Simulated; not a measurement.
# Zn2SrSb2, PBE: a self-consistent calculation at fixed positions

Program: an electronic-structure code (development build), plane waves with its own PAW datasets. The cell is strained, with displaced atoms. It was generated, and needn't be a real material.

## Input

Lengths are in Å, energies in eV and positions fractional. Keys for the starting density, mixing and convergence are left out.

```yaml
crystal:
  lattice:
    - [2.209965, 3.834312, -0.010602]
    - [-2.225188, 3.843101, -0.014537]
    - [0.006747, -0.024887, 7.651647]
  atoms:
    - { symbol: Zn, position: [0.324667, 0.319662, 0.639021] }
    - { symbol: Zn, position: [0.705502, 0.644542, 0.377673] }
    - { symbol: Sr, position: [0.968213, 0.988418, 0.024408] }
    - { symbol: Sb, position: [0.344881, 0.333795, 0.284549] }
    - { symbol: Sb, position: [0.651265, 0.619002, 0.749099] }
kpoints:
  mp_grid: { grid: [5, 5, 3], shift: [0.5, 0.0, 0.5] }
magnetization:
  spin_polarized: false
scf:
  occupations: { method: fermi_dirac }
  lower_state_search: "off"
hamiltonian:
  pseudopotentials: { kind: paw }
  xc: pbe
basis:
  ecutwfc: 420
```

## Result

- Free energy: -23153.4348 eV per cell, -4630.6870 eV per atom (its zero depends on the PAW datasets)
- Energy extrapolated to zero smearing: -23153.4332 eV per cell
- Valence electrons: 64
- k-points at the start of the run: 38
- Spin: not polarised

Electrons near each atom are the smooth valence density's integral over a sphere (radii in Å: Zn 1.40, Sr 1.40, Sb 1.40). The spheres may overlap, only waves up to 11 Å⁻¹ are summed, and the values aren't ionic charges.

| Atom | Electrons |
|---|---|
| Zn 1 | 11.24 |
| Zn 2 | 11.24 |
| Sr 3 | 8.07 |
| Sb 4 | 13.32 |
| Sb 5 | 13.27 |

Long-wave Fourier components of the smooth valence density, as its integral over the cell times exp(-iG·r), in electrons:

| h k l | d, Å | Re | Im |
|---|---|---|---|
| 0 0 1 | 7.652 | -9.82 | -0.15 |
| 0 1 0 | 3.847 | -17.1 | -2.66 |
| 1 1 0 | 3.839 | -11.7 | 0.42 |
| 1 0 0 | 3.834 | -13.3 | 1.68 |
| 0 0 2 | 3.826 | -16.0 | 2.69 |
| 0 1 -1 | 3.444 | 16.6 | 4.60 |
| 1 1 -1 | 3.440 | 5.05 | -1.36 |
| 0 1 1 | 3.430 | 8.94 | 0.04 |
| 1 0 -1 | 3.430 | 14.4 | 4.21 |
| 1 0 1 | 3.425 | 7.04 | -0.80 |
| 1 1 1 | 3.422 | 21.5 | 1.80 |
| 0 1 -2 | 2.719 | 24.3 | 7.09 |
| 1 1 -2 | 2.719 | -1.08 | 3.66 |
| 1 0 -2 | 2.710 | 24.7 | 3.47 |

This state isn't known to be the ground state.
